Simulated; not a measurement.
# Se2O2Br2, a composed functional: a self-consistent calculation at fixed positions

Program: an electronic-structure code (development build), plane waves with its own PAW datasets. The cell is a known structure type with other elements put in, then strained and with its atoms displaced. It was generated, and needn't be a real material.

## Input

Lengths are in Å, energies in eV and positions fractional. Keys for the starting density, mixing and convergence are left out.

```yaml
crystal:
  lattice:
    - [3.716532, -0.000325, 0.005078]
    - [-0.00029, 3.299064, 0.004003]
    - [0.010846, 0.009587, 7.898923]
  atoms:
    - { symbol: Se, position: [0.029709, 0.52022, 0.087024] }
    - { symbol: Se, position: [0.533369, 0.955591, 0.906733] }
    - { symbol: O, position: [0.991185, 0.997146, 0.956375] }
    - { symbol: O, position: [0.508052, 0.499142, 0.025593] }
    - { symbol: Br, position: [0.003085, 0.973463, 0.326729] }
    - { symbol: Br, position: [0.513397, 0.510315, 0.673758] }
kpoints:
  mp_grid: { grid: [5, 6, 3], shift: [0.5, 0.0, 0.0] }
magnetization:
  spin_polarized: false
scf:
  occupations: { method: fermi_dirac }
  lower_state_search: "off"
hamiltonian:
  pseudopotentials: { kind: paw }
  xc: { exchange: rpw86, correlation: pbe }
basis:
  ecutwfc: 420
```

## Result

- Free energy: -17774.2521 eV per cell, -2962.3754 eV per atom (its zero depends on the PAW datasets)
- Energy extrapolated to zero smearing: -17774.1945 eV per cell
- Valence electrons: 58
- k-points at the start of the run: 46
- Spin: not polarised

Electrons near each atom are the smooth valence density's integral over a sphere (radii in Å: Se 1.40, O 0.95, Br 1.40). The spheres may overlap, only waves up to 11 Å⁻¹ are summed, and the values aren't ionic charges.

| Atom | Electrons |
|---|---|
| Se 1 | 16.02 |
| Se 2 | 16.45 |
| O 3 | 5.96 |
| O 4 | 5.98 |
| Br 5 | 6.17 |
| Br 6 | 6.22 |

Long-wave Fourier components of the smooth valence density, as its integral over the cell times exp(-iG·r), in electrons:

| h k l | d, Å | Re | Im |
|---|---|---|---|
| 0 0 1 | 7.899 | 30.4 | 1.12 |
| 0 0 2 | 3.949 | 14.6 | 1.45 |
| 1 0 0 | 3.716 | 0.09 | 1.01 |
| 1 0 1 | 3.366 | -2.58 | -15.6 |
| 1 0 -1 | 3.359 | 2.91 | 16.6 |
| 0 1 0 | 3.299 | -0.40 | 5.34 |
| 0 1 1 | 3.047 | -1.29 | 11.4 |
| 0 1 -1 | 3.042 | 0.09 | -4.77 |
| 1 0 2 | 2.710 | -3.04 | -10.5 |
| 1 0 -2 | 2.703 | 3.72 | 11.0 |
| 0 0 3 | 2.633 | 8.06 | 0.90 |
| 0 1 2 | 2.535 | -2.68 | 24.8 |
| 0 1 -2 | 2.529 | 0.40 | -22.0 |
| 1 -1 0 | 2.467 | -6.59 | 4.47 |

This state isn't known to be the ground state.
